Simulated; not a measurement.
# Rh3BTbLiSi3Pd, a composed functional: a self-consistent calculation at fixed positions

Program: an electronic-structure code (development build), plane waves with its own PAW datasets. The cell is a stack of two films. It was generated, and needn't be a real material.

## Input

Lengths are in Å, energies in eV and positions fractional. Keys for the starting density, mixing and convergence are left out.

```yaml
crystal:
  lattice:
    - [4.259629, 0.136575, -0.009347]
    - [-0.136575, -4.107927, -0.028407]
    - [-0.022794, 0.069275, 10.247684]
  atoms:
    - { symbol: Rh, position: [0.220029, 0.697041, 0.31172] }
    - { symbol: Rh, position: [0.738604, 0.693582, 0.105437] }
    - { symbol: Rh, position: [0.734431, 0.192517, 0.315119] }
    - { symbol: B, position: [0.725871, 0.691328, 0.310233] }
    - { symbol: Tb, position: [0.218924, 0.218696, 0.101858] }
    - { symbol: Li, position: [0.916453, 0.206966, 0.796851] }
    - { symbol: Si, position: [0.417245, 0.209312, 0.670408] }
    - { symbol: Si, position: [0.871044, 0.746788, 0.668481] }
    - { symbol: Pd, position: [0.428881, 0.707829, 0.923555] }
    - { symbol: Si, position: [0.416634, 0.718898, 0.524043] }
kpoints:
  mp_grid: { grid: [4, 5, 2], shift: [0.0, 0.5, 0.0] }
magnetization:
  spin_polarized: false
scf:
  occupations: { method: fermi_dirac }
  lower_state_search: "off"
hamiltonian:
  pseudopotentials: { kind: paw }
  xc:
    exchange: { pbe: { weight: 1.0, kappa: 0.957, mu: 0.1212 } }
    correlation: pbesol
basis:
  ecutwfc: 420
```

## Result

- Free energy: -37968.1018 eV per cell, -3796.8102 eV per atom (its zero depends on the PAW datasets)
- Energy extrapolated to zero smearing: -37967.6043 eV per cell
- Valence electrons: 106
- k-points at the start of the run: 22
- Spin: not polarised

Electrons near each atom are the smooth valence density's integral over a sphere (radii in Å: Rh 1.40, B 1.15, Tb 1.40, Li 1.40, Si 1.40, Pd 1.40). The spheres may overlap, only waves up to 11 Å⁻¹ are summed, and the values aren't ionic charges.

| Atom | Electrons |
|---|---|
| Rh 1 | 16.45 |
| Rh 2 | 16.46 |
| Rh 3 | 16.33 |
| B 4 | 3.21 |
| Tb 5 | 16.95 |
| Li 6 | 3.00 |
| Si 7 | 3.10 |
| Si 8 | 3.10 |
| Pd 9 | 17.30 |
| Si 10 | 3.38 |

Long-wave Fourier components of the smooth valence density, as its integral over the cell times exp(-iG·r), in electrons:

| h k l | d, Å | Re | Im |
|---|---|---|---|
| 0 0 1 | 10.247 | 22.7 | -35.9 |
| 0 0 2 | 5.123 | -7.25 | 2.08 |
| 1 0 0 | 4.253 | -10.4 | -4.33 |
| 0 1 0 | 4.101 | -5.16 | 13.8 |
| 1 0 -1 | 3.935 | -10.7 | 0.35 |
| 1 0 1 | 3.921 | -4.79 | -12.4 |
| 0 1 -1 | 3.826 | -0.83 | 6.91 |
| 0 1 1 | 3.789 | -7.50 | 8.21 |
| 0 0 3 | 3.416 | 15.9 | -1.62 |
| 1 0 -2 | 3.280 | -10.8 | 2.37 |
| 1 0 2 | 3.264 | -6.86 | -14.9 |
| 0 1 -2 | 3.224 | 7.49 | 8.40 |
| 0 1 2 | 3.180 | -12.8 | 6.24 |
| 1 -1 0 | 3.053 | 0.42 | 13.6 |

This state isn't known to be the ground state.
